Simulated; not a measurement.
# Co2C4N4S4, PBE: a self-consistent calculation at fixed positions

Program: an electronic-structure code (development build), plane waves with its own PAW datasets. The cell is strained, with displaced atoms. It was generated, and needn't be a real material.

## Input

Lengths are in Å, energies in eV and positions fractional. Keys for the starting density, mixing and convergence are left out.

```yaml
crystal:
  lattice:
    - [3.592775, 1.931229, 5.81056]
    - [5.279717, -1.749034, -0.063869]
    - [1.755169, 3.509946, -5.748077]
  atoms:
    - { symbol: Co, position: [0.001066, 0.963404, 0.993533] }
    - { symbol: Co, position: [0.492289, 0.509848, 0.497262] }
    - { symbol: C, position: [0.498172, 0.029151, 0.278539] }
    - { symbol: C, position: [0.964099, 0.54439, 0.751089] }
    - { symbol: C, position: [0.008859, 0.459306, 0.247283] }
    - { symbol: C, position: [0.521165, 0.97042, 0.721659] }
    - { symbol: "N", position: [0.996009, 0.718843, 0.838616] }
    - { symbol: "N", position: [0.532852, 0.221108, 0.327766] }
    - { symbol: "N", position: [0.456126, 0.813965, 0.642769] }
    - { symbol: "N", position: [0.977784, 0.300331, 0.155811] }
    - { symbol: S, position: [0.445659, 0.836836, 0.179648] }
    - { symbol: S, position: [0.925968, 0.31552, 0.668669] }
    - { symbol: S, position: [0.046311, 0.706676, 0.320506] }
    - { symbol: S, position: [0.563985, 0.199801, 0.831105] }
kpoints:
  mp_grid: { grid: [3, 4, 3], shift: [0.5, 0.0, 0.0] }
magnetization:
  spin_polarized: false
scf:
  occupations: { method: fermi_dirac }
  lower_state_search: "off"
hamiltonian:
  pseudopotentials: { kind: paw }
  xc: pbe
basis:
  ecutwfc: 420
```

## Result

- Free energy: -16393.3747 eV per cell, -1170.9553 eV per atom (its zero depends on the PAW datasets)
- Energy extrapolated to zero smearing: -16393.2138 eV per cell
- Valence electrons: 94
- k-points at the start of the run: 19
- Spin: not polarised

Electrons near each atom are the smooth valence density's integral over a sphere (radii in Å: Co 1.39, C 1.06, N 1.02, S 1.32). The spheres may overlap, only waves up to 11 Å⁻¹ are summed, and the values aren't ionic charges.

| Atom | Electrons |
|---|---|
| Co 1 | 16.74 |
| Co 2 | 16.49 |
| C 3 | 5.10 |
| C 4 | 4.85 |
| C 5 | 4.94 |
| C 6 | 4.76 |
| N 7 | 5.26 |
| N 8 | 5.17 |
| N 9 | 5.23 |
| N 10 | 5.27 |
| S 11 | 6.16 |
| S 12 | 5.90 |
| S 13 | 5.76 |
| S 14 | 5.70 |

Long-wave Fourier components of the smooth valence density, as its integral over the cell times exp(-iG·r), in electrons:

| h k l | d, Å | Re | Im |
|---|---|---|---|
| 0 0 1 | 6.061 | -1.20 | -0.36 |
| 1 0 -1 | 5.798 | 39.0 | -0.27 |
| 1 0 0 | 5.728 | 0.10 | 1.59 |
| 1 1 0 | 5.068 | 14.7 | 3.16 |
| 0 1 0 | 4.903 | 0.73 | 4.03 |
| 0 1 1 | 4.521 | 25.0 | 2.22 |
| 1 1 -1 | 4.149 | -0.28 | 3.53 |
| 1 1 1 | 3.671 | -0.42 | 4.67 |
| 1 0 -2 | 3.461 | 0.66 | -2.76 |
| 1 -1 -1 | 3.438 | 0.04 | -5.68 |
| 1 0 1 | 3.417 | 26.9 | 2.17 |
| 2 1 -1 | 3.363 | 25.5 | 2.68 |
| 0 1 -1 | 3.357 | 29.1 | 0.90 |
| 2 0 -1 | 3.275 | 2.37 | -0.49 |

This state isn't known to be the ground state.
